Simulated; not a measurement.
# F6KAgCs2, revPBE: a self-consistent calculation at fixed positions

Program: an electronic-structure code (development build), plane waves with its own PAW datasets. The cell matches entry 1509285 of the Crystallography Open Database, at 1.032 times its volume per atom.

## Input

Lengths are in Å, energies in eV and positions fractional. Keys for the starting density, mixing and convergence are left out.

```yaml
crystal:
  lattice:
    - [0.0, 4.6351, 4.6351]
    - [4.6351, 0.0, 4.6351]
    - [4.6351, 4.6351, 0.0]
  atoms:
    - { symbol: F, position: [0.77, 0.23, 0.23] }
    - { symbol: F, position: [0.23, 0.77, 0.23] }
    - { symbol: F, position: [0.23, 0.77, 0.77] }
    - { symbol: F, position: [0.77, 0.23, 0.77] }
    - { symbol: F, position: [0.23, 0.23, 0.77] }
    - { symbol: F, position: [0.77, 0.77, 0.23] }
    - { symbol: K, position: [0.5, 0.5, 0.5] }
    - { symbol: Ag, position: [0.0, 0.0, 0.0] }
    - { symbol: Cs, position: [0.25, 0.25, 0.25] }
    - { symbol: Cs, position: [0.75, 0.75, 0.75] }
kpoints:
  mp_grid: { grid: [4, 4, 4], shift: [0.0, 0.0, 0.0] }
magnetization:
  spin_polarized: false
scf:
  occupations: { method: cold, width: 0.012 }
  lower_state_search: "off"
hamiltonian:
  pseudopotentials: { kind: paw }
  xc: revpbe
basis:
  ecutwfc: 420
```

## Result

- Free energy: -25355.7503 eV per cell, -2535.5750 eV per atom (its zero depends on the PAW datasets)
- Energy extrapolated to zero smearing: -25355.7495 eV per cell
- Valence electrons: 88
- k-points at the start of the run: 8
- Spin: not polarised

Electrons near each atom are the smooth valence density's integral over a sphere (radii in Å: F 0.96, K 1.40, Ag 1.40, Cs 1.40). The spheres may overlap, only waves up to 11 Å⁻¹ are summed, and the values aren't ionic charges.

| Atom | Electrons |
|---|---|
| F 1 | 6.65 |
| F 2 | 6.65 |
| F 3 | 6.65 |
| F 4 | 6.65 |
| F 5 | 6.65 |
| F 6 | 6.65 |
| K 7 | 7.93 |
| Ag 8 | 17.99 |
| Cs 9 | 6.71 |
| Cs 10 | 6.71 |

Long-wave Fourier components of the smooth valence density, as its integral over the cell times exp(-iG·r), in electrons:

| h k l | d, Å | Re | Im |
|---|---|---|---|
| 0 0 1 | 5.352 | 14.0 | 0.00 |
| 0 1 0 | 5.352 | 14.0 | 0.00 |
| 1 0 0 | 5.352 | 14.0 | 0.00 |
| 1 1 1 | 5.352 | 14.0 | 0.00 |
| 0 1 1 | 4.635 | 24.6 | 0.00 |
| 1 0 1 | 4.635 | 24.6 | 0.00 |
| 1 1 0 | 4.635 | 24.6 | 0.00 |
| 0 1 -1 | 3.277 | 14.9 | 0.00 |
| 1 0 -1 | 3.277 | 14.9 | 0.00 |
| 1 1 2 | 3.277 | 14.9 | 0.00 |
| 1 2 1 | 3.277 | 14.9 | 0.00 |
| 1 -1 0 | 3.277 | 14.9 | 0.00 |
| 2 1 1 | 3.277 | 14.9 | 0.00 |
| 0 1 2 | 2.795 | 5.81 | 0.00 |

This state isn't known to be the ground state.
